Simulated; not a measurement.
# S4Gd2, r2SCAN: a self-consistent calculation at fixed positions

Program: an electronic-structure code (development build), plane waves with its own PAW datasets. The cell is a crystal's, with a point defect. It was generated, and needn't be a real material.

## Input

Lengths are in Å, energies in eV and positions fractional. Keys for the starting density, mixing and convergence are left out.

```yaml
crystal:
  lattice:
    - [-0.009769, 3.920028, 3.924929]
    - [3.915632, 0.005513, 3.909647]
    - [3.926696, 3.915811, -0.005551]
  atoms:
    - { symbol: S, position: [0.927017, 0.009537, 0.070971] }
    - { symbol: Gd, position: [0.242885, 0.302009, 0.267983] }
    - { symbol: Gd, position: [0.602764, 0.625051, 0.620255] }
    - { symbol: S, position: [0.138238, 0.672826, 0.593884] }
    - { symbol: S, position: [0.672896, 0.614097, 0.117372] }
    - { symbol: S, position: [0.617634, 0.106429, 0.650597] }
kpoints:
  mp_grid: { grid: [4, 4, 4], shift: [0.5, 0.0, 0.0] }
magnetization:
  spin_polarized: false
scf:
  occupations: { method: fermi_dirac }
  lower_state_search: standard
hamiltonian:
  pseudopotentials: { kind: paw }
  xc: r2scan
basis:
  ecutwfc: 500
```

## Result

- Free energy: -22304.8958 eV per cell, -3717.4826 eV per atom (its zero depends on the PAW datasets)
- Energy extrapolated to zero smearing: -22304.7681 eV per cell
- Valence electrons: 60
- k-points at the start of the run: 32
- Spin: not polarised

Electrons near each atom are the smooth valence density's integral over a sphere (radii in Å: S 1.32, Gd 1.40). The spheres may overlap, only waves up to 11 Å⁻¹ are summed, and the values aren't ionic charges.

| Atom | Electrons |
|---|---|
| S 1 | 5.20 |
| Gd 2 | 15.78 |
| Gd 3 | 16.04 |
| S 4 | 5.28 |
| S 5 | 5.25 |
| S 6 | 5.24 |

Long-wave Fourier components of the smooth valence density, as the integral over the cell of the density times exp(-iG·r), in electrons:

| h k l | d, Å | Re | Im |
|---|---|---|---|
| 1 0 0 | 4.538 | -8.88 | -0.18 |
| 0 0 1 | 4.532 | -10.5 | -3.11 |
| 1 1 1 | 4.523 | 7.55 | 15.9 |
| 0 1 0 | 4.515 | -11.6 | 0.37 |
| 0 1 1 | 3.926 | -8.33 | -5.50 |
| 1 1 0 | 3.920 | -6.91 | -4.10 |
| 1 0 1 | 3.915 | -6.48 | -8.06 |
| 1 0 -1 | 2.781 | 18.8 | 6.33 |
| 2 1 1 | 2.774 | 3.94 | -5.71 |
| 1 1 2 | 2.773 | 3.27 | -7.90 |
| 1 -1 0 | 2.772 | 18.4 | 4.94 |
| 0 1 -1 | 2.767 | 19.0 | -3.31 |
| 1 2 1 | 2.767 | 1.96 | -9.92 |
| 1 -1 -1 | 2.370 | -4.82 | 4.96 |

This state isn't known to be the ground state. Spin polarisation was switched off, and a magnetic state may lie much lower.
